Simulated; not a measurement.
# Ba2SeC2, r2SCAN: a self-consistent calculation at fixed positions

Program: an electronic-structure code (development build), plane waves with its own PAW datasets. The cell is a known structure type with other elements put in, at an estimated volume. It was generated, and needn't be a real material.

## Input

Lengths are in Å, energies in eV and positions fractional. Keys for the starting density, mixing and convergence are left out.

```yaml
crystal:
  lattice:
    - [3.722195, 6.44703, 0.0]
    - [-3.722195, 6.44703, 0.0]
    - [0.0, 0.0, 5.317303]
  atoms:
    - { symbol: Ba, position: [0.33333, 0.33334, 0.282] }
    - { symbol: Ba, position: [0.66667, 0.66666, 0.718] }
    - { symbol: Se, position: [0.0, 0.0, 0.0] }
    - { symbol: C, position: [0.0, 0.0, 0.384] }
    - { symbol: C, position: [0.0, 0.0, 0.616] }
kpoints:
  mp_grid: { grid: [3, 3, 4], shift: [0.0, 0.0, 0.0] }
magnetization:
  spin_polarized: false
scf:
  occupations: { method: tetrahedron }
  lower_state_search: "off"
hamiltonian:
  pseudopotentials: { kind: paw }
  xc: r2scan
basis:
  ecutwfc: 500
```

## Result

- Free energy: -17905.8340 eV per cell, -3581.1668 eV per atom (its zero depends on the PAW datasets)
- Valence electrons: 44
- k-points at the start of the run: 10
- Spin: not polarised

Electrons near each atom are the smooth valence density's integral over a sphere (radii in Å: Ba 1.40, Se 1.40, C 1.06). The spheres may overlap, only waves up to 11 Å⁻¹ are summed, and the values aren't ionic charges.

| Atom | Electrons |
|---|---|
| Ba 1 | 7.22 |
| Ba 2 | 7.22 |
| Se 3 | 15.10 |
| C 4 | 4.25 |
| C 5 | 4.25 |

Long-wave Fourier components of the smooth valence density, as its integral over the cell times exp(-iG·r), in electrons:

| h k l | d, Å | Re | Im |
|---|---|---|---|
| 1 1 0 | 6.447 | 14.7 | 0.00 |
| 0 1 0 | 6.447 | 14.7 | 0.00 |
| 1 0 0 | 6.447 | 14.7 | 0.00 |
| 0 0 1 | 5.317 | 6.44 | 0.00 |
| 0 1 1 | 4.102 | 0.70 | 0.00 |
| 0 1 -1 | 4.102 | 17.9 | 0.00 |
| 1 0 1 | 4.102 | 0.70 | 0.00 |
| 1 0 -1 | 4.102 | 17.9 | 0.00 |
| 1 1 1 | 4.102 | 17.9 | 0.00 |
| 1 1 -1 | 4.102 | 0.70 | 0.00 |
| 1 2 0 | 3.722 | 27.3 | 0.00 |
| 1 -1 0 | 3.722 | 27.3 | 0.00 |
| 2 1 0 | 3.722 | 27.3 | 0.00 |
| 2 2 0 | 3.224 | 12.2 | 0.00 |

This state isn't known to be the ground state.
